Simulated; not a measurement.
# Ba3Zn2As4, a composed functional: a self-consistent calculation at fixed positions

Program: an electronic-structure code (development build), plane waves with its own PAW datasets. The cell is a slab in vacuum. It was generated, and needn't be a real material.

## Input

Lengths are in Å, energies in eV and positions fractional. Keys for the starting density, mixing and convergence are left out.

```yaml
crystal:
  lattice:
    - [8.826948, 0.0, 0.0]
    - [2.728512, 6.781571, 0.0]
    - [0.0, 0.0, 15.38685]
  atoms:
    - { symbol: Ba, position: [0.168588, 0.50938, 0.177891] }
    - { symbol: Ba, position: [0.628712, 0.621687, 0.112619] }
    - { symbol: Ba, position: [0.911799, 0.017477, 0.162292] }
    - { symbol: Zn, position: [0.505636, 0.010832, 0.240918] }
    - { symbol: Zn, position: [0.290806, 0.106651, 0.065178] }
    - { symbol: As, position: [0.280877, 0.902139, 0.208769] }
    - { symbol: As, position: [0.541409, 0.150408, 0.099254] }
    - { symbol: As, position: [0.989195, 0.681331, 0.024301] }
    - { symbol: As, position: [0.003023, 0.289466, 0.01957] }
kpoints:
  mp_grid: { grid: [3, 3, 1], shift: [0.0, 0.5, 0.0] }
magnetization:
  spin_polarized: false
scf:
  occupations: { method: fermi_dirac }
  lower_state_search: "off"
hamiltonian:
  pseudopotentials: { kind: paw }
  xc:
    exchange: { pbe: { weight: 1.0, kappa: 0.94, mu: 0.1562 } }
    correlation: lda
basis:
  ecutwfc: 420
```

## Result

- Free energy: -43955.0460 eV per cell, -4883.8940 eV per atom (its zero depends on the PAW datasets)
- Energy extrapolated to zero smearing: -43954.9654 eV per cell
- Valence electrons: 114
- k-points at the start of the run: 5
- Spin: not polarised

Electrons near each atom are the smooth valence density's integral over a sphere (radii in Å: Ba 1.40, Zn 1.40, As 1.40). The spheres may overlap, only waves up to 11 Å⁻¹ are summed, and the values aren't ionic charges.

| Atom | Electrons |
|---|---|
| Ba 1 | 7.44 |
| Ba 2 | 7.33 |
| Ba 3 | 7.43 |
| Zn 4 | 11.17 |
| Zn 5 | 11.24 |
| As 6 | 14.06 |
| As 7 | 14.06 |
| As 8 | 13.91 |
| As 9 | 13.87 |

Long-wave Fourier components of the smooth valence density, as its integral over the cell times exp(-iG·r), in electrons:

| h k l | d, Å | Re | Im |
|---|---|---|---|
| 0 0 1 | 15.387 | 72.9 | -65.9 |
| 1 0 0 | 8.189 | 3.20 | -17.2 |
| 0 0 2 | 7.693 | 8.38 | -59.2 |
| 1 0 1 | 7.229 | 0.00 | 7.16 |
| 1 0 -1 | 7.229 | 28.1 | -19.6 |
| 0 1 0 | 6.782 | 24.5 | -6.64 |
| 1 1 0 | 6.563 | -25.7 | -3.67 |
| 0 1 1 | 6.206 | 6.50 | -35.2 |
| 0 1 -1 | 6.206 | 4.26 | 14.3 |
| 1 1 1 | 6.037 | -21.1 | 9.60 |
| 1 1 -1 | 6.037 | -17.0 | -11.0 |
| 1 0 2 | 5.607 | 20.1 | 14.9 |
| 1 0 -2 | 5.607 | 34.1 | 2.63 |
| 0 0 3 | 5.129 | -4.36 | -18.0 |

This state isn't known to be the ground state.
